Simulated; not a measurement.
# Cr2O2K2, PBE: a self-consistent calculation at fixed positions

Program: an electronic-structure code (development build), plane waves with its own PAW datasets. The cell is disordered. It was generated, and needn't be a real material.

## Input

Lengths are in Å, energies in eV and positions fractional. Keys for the starting density, mixing and convergence are left out.

```yaml
crystal:
  lattice:
    - [4.836259, -0.349393, -0.754006]
    - [-0.498232, 5.171819, 0.202155]
    - [0.120165, -0.052654, 5.265683]
  atoms:
    - { symbol: Cr, position: [0.567319, 0.648257, 0.305615] }
    - { symbol: Cr, position: [0.381232, 0.085742, 0.103109] }
    - { symbol: O, position: [0.366202, 0.032363, 0.681873] }
    - { symbol: O, position: [0.380867, 0.496275, 0.90198] }
    - { symbol: K, position: [0.945789, 0.215266, 0.420804] }
    - { symbol: K, position: [0.90283, 0.689609, 0.847406] }
kpoints:
  mp_grid: { grid: [4, 4, 4], shift: [0.5, 0.5, 0.5] }
magnetization:
  spin_polarized: false
scf:
  occupations: { method: fermi_dirac }
  lower_state_search: "off"
hamiltonian:
  pseudopotentials: { kind: paw }
  xc: pbe
basis:
  ecutwfc: 420
```

## Result

- Free energy: -10955.9216 eV per cell, -1825.9869 eV per atom (its zero depends on the PAW datasets)
- Energy extrapolated to zero smearing: -10955.6920 eV per cell
- Valence electrons: 58
- k-points at the start of the run: 32
- Spin: not polarised

Electrons near each atom are the smooth valence density's integral over a sphere (radii in Å: Cr 1.40, O 0.95, K 1.40). The spheres may overlap, only waves up to 11 Å⁻¹ are summed, and the values aren't ionic charges.

| Atom | Electrons |
|---|---|
| Cr 1 | 12.83 |
| Cr 2 | 12.81 |
| O 3 | 5.38 |
| O 4 | 5.39 |
| K 5 | 7.92 |
| K 6 | 7.91 |

Long-wave Fourier components of the smooth valence density, as its integral over the cell times exp(-iG·r), in electrons:

| h k l | d, Å | Re | Im |
|---|---|---|---|
| 0 0 1 | 5.222 | 5.58 | -7.78 |
| 0 1 0 | 5.123 | 1.99 | 1.94 |
| 1 0 0 | 4.795 | -14.9 | -4.77 |
| 1 -1 0 | 3.840 | 8.09 | -5.93 |
| 1 0 -1 | 3.781 | -10.2 | -18.1 |
| 0 1 1 | 3.665 | -0.78 | 1.12 |
| 0 1 -1 | 3.649 | 2.24 | 1.92 |
| 1 0 1 | 3.327 | -2.95 | 1.63 |
| 1 -1 -1 | 3.263 | -7.58 | -7.37 |
| 1 1 0 | 3.238 | -9.44 | -12.5 |
| 1 -1 1 | 2.949 | 7.08 | -16.4 |
| 1 1 -1 | 2.861 | 4.55 | 12.5 |
| 1 1 1 | 2.655 | -20.0 | 7.30 |
| 0 0 2 | 2.611 | -4.90 | 5.80 |

This state isn't known to be the ground state.
